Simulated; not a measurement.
# F6Mo2, LDA +U with spin-orbit coupling: a self-consistent calculation at fixed positions

Program: an electronic-structure code (development build), plane waves with its own PAW datasets. The cell is strained, with displaced atoms. It was generated, and needn't be a real material.

## Input

Lengths are in Å, energies in eV and positions fractional. Keys for the starting density, mixing and convergence are left out.

```yaml
crystal:
  lattice:
    - [2.442715, -4.723327, -0.000288]
    - [2.455783, -1.722786, -4.410101]
    - [5.789595, 0.003632, -0.014728]
  atoms:
    - { symbol: F, position: [0.376343, 0.755454, 0.748638] }
    - { symbol: F, position: [0.122113, 0.377245, 0.74815] }
    - { symbol: F, position: [0.752552, 0.123469, 0.744478] }
    - { symbol: F, position: [0.619131, 0.249848, 0.251308] }
    - { symbol: F, position: [0.892246, 0.612176, 0.251824] }
    - { symbol: F, position: [0.260122, 0.880404, 0.250589] }
    - { symbol: Mo, position: [0.995339, 0.002273, 0.000824], spin: 2, spin_axis: [1.0, 0.00063, -0.00254] }
    - { symbol: Mo, position: [0.499502, 0.49385, 0.500456], spin: -2, spin_axis: [1.0, 0.00063, -0.00254] }
kpoints:
  mp_grid: { grid: [4, 4, 4], shift: [0.0, 0.0, 0.0] }
magnetization:
  noncollinear: true
  spin_orbit: true
scf:
  occupations: { method: fermi_dirac, width: 0.0317 }
hamiltonian:
  pseudopotentials: { kind: paw_fr }
  xc: lda
  hubbard:
    projectors: all-electron-ortho-atomic
    sites: [{ species: Mo, l: d, u_eff: 1.86 }]
basis:
  ecutwfc: 420
```

## Result

- Free energy: -14448.0180 eV per cell, -1806.0023 eV per atom (its zero depends on the PAW datasets)
- Energy extrapolated to zero smearing: -14448.0180 eV per cell
- Valence electrons: 70
- k-points at the start of the run: 64
- Spin: spinor wavefunctions
- Total spin moment of the cell: about (0.0, -0.2, 0.4) μB

Electrons near each atom are the smooth valence density's integral over a sphere (radii in Å: F 0.96, Mo 1.40). The spheres may overlap, only waves up to 11 Å⁻¹ are summed, and the values aren't ionic charges. The spin moments are the program's own, under a smooth weight round each atom that overlaps its neighbours', so an atom can show some of a neighbour's spin and they needn't add up to the total.

| Atom | Electrons | Spin moment (x, y, z), μB |
|---|---|---|
| F 1 | 6.69 | 0.01, -0.02, 0.01 |
| F 2 | 6.71 | -0.01, 0.00, 0.02 |
| F 3 | 6.71 | -0.01, 0.00, 0.03 |
| F 4 | 6.71 | -0.01, -0.01, 0.02 |
| F 5 | 6.69 | 0.01, -0.03, 0.01 |
| F 6 | 6.69 | -0.02, 0.01, 0.03 |
| Mo 7 | 12.50 | 1.02, -1.60, -0.60 |
| Mo 8 | 12.55 | -1.04, 1.44, 0.89 |

Eigenvalues of the Hubbard occupation matrices (spin and orbital together):

- Mo 7 4d: 0.10 0.11 0.13 0.21 0.21 0.23 0.24 0.98 0.98 0.98
- Mo 8 4d: 0.11 0.11 0.12 0.21 0.21 0.23 0.24 0.98 0.98 0.98

Long-wave Fourier components of the smooth valence density, as the integral over the cell of the density times exp(-iG·r), in electrons:

| h k l | d, Å | Re | Im |
|---|---|---|---|
| 0 0 1 | 4.902 | -0.51 | -0.03 |
| 0 1 0 | 4.406 | 0.01 | -0.93 |
| 1 0 0 | 4.402 | 0.03 | -0.30 |
| 1 1 1 | 4.401 | 0.08 | 0.04 |
| 0 1 1 | 3.921 | 23.0 | 0.66 |
| 1 1 0 | 3.903 | 22.9 | 0.22 |
| 1 0 1 | 3.902 | 22.9 | 0.28 |
| 1 0 -1 | 2.878 | 10.8 | -0.07 |
| 1 1 2 | 2.876 | 11.0 | 0.34 |
| 0 1 -1 | 2.872 | 10.6 | 0.03 |
| 1 -1 0 | 2.667 | -1.98 | 0.12 |
| 1 2 1 | 2.667 | -1.26 | 0.52 |
| 2 1 1 | 2.659 | -0.08 | 1.41 |
| 0 1 2 | 2.486 | -0.25 | -0.25 |

This state isn't known to be the ground state.
